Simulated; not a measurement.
# S2ErRb, PBEsol: a self-consistent calculation at fixed positions

Program: an electronic-structure code (development build), plane waves with its own PAW datasets. The cell is a known structure type with other elements put in, at an estimated volume. It was generated, and needn't be a real material.

## Input

Lengths are in Å, energies in eV and positions fractional. Keys for the starting density, mixing and convergence are left out.

```yaml
crystal:
  lattice:
    - [4.101951, 0.0, 0.0]
    - [-2.050975, 3.552397, 0.0]
    - [0.0, -2.368262, 7.760015]
  atoms:
    - { symbol: S, position: [0.2322, 0.4644, 0.6966] }
    - { symbol: S, position: [0.7678, 0.5356, 0.3034] }
    - { symbol: Er, position: [0.5, 0.0, 0.5] }
    - { symbol: Rb, position: [0.0, 0.0, 0.0] }
kpoints:
  mp_grid: { grid: [5, 5, 3], shift: [0.0, 0.5, 0.5] }
magnetization:
  spin_polarized: false
scf:
  occupations: { method: fermi_dirac }
  lower_state_search: "off"
hamiltonian:
  pseudopotentials: { kind: paw }
  xc: pbesol
basis:
  ecutwfc: 420
```

## Result

- Free energy: -16965.8879 eV per cell, -4241.4720 eV per atom (its zero depends on the PAW datasets)
- Energy extrapolated to zero smearing: -16965.5912 eV per cell
- Valence electrons: 43
- k-points at the start of the run: 24
- Spin: not polarised

Electrons near each atom are the smooth valence density's integral over a sphere (radii in Å: S 1.32, Er 1.40, Rb 1.40). The spheres may overlap, only waves up to 11 Å⁻¹ are summed, and the values aren't ionic charges.

| Atom | Electrons |
|---|---|
| S 1 | 5.27 |
| S 2 | 5.27 |
| Er 3 | 19.87 |
| Rb 4 | 7.47 |

Long-wave Fourier components of the smooth valence density, as its integral over the cell times exp(-iG·r), in electrons:

| h k l | d, Å | Re | Im |
|---|---|---|---|
| 0 0 1 | 7.760 | -16.1 | 0.00 |
| 0 0 2 | 3.880 | 16.1 | 0.00 |
| 1 0 0 | 3.512 | -10.1 | 0.00 |
| 0 1 -1 | 3.512 | -10.1 | 0.00 |
| 1 -1 0 | 3.512 | -10.1 | 0.00 |
| 1 0 -1 | 3.398 | 14.1 | 0.00 |
| 0 1 0 | 3.398 | 14.1 | 0.00 |
| 1 -1 1 | 3.398 | 14.1 | 0.00 |
| 1 0 1 | 3.032 | 23.7 | 0.00 |
| 0 1 -2 | 3.032 | 23.7 | 0.00 |
| 1 -1 -1 | 3.032 | 23.7 | 0.00 |
| 1 0 -2 | 2.824 | -7.58 | 0.00 |
| 0 1 1 | 2.824 | -7.58 | 0.00 |
| 1 -1 2 | 2.824 | -7.58 | 0.00 |

This state isn't known to be the ground state.
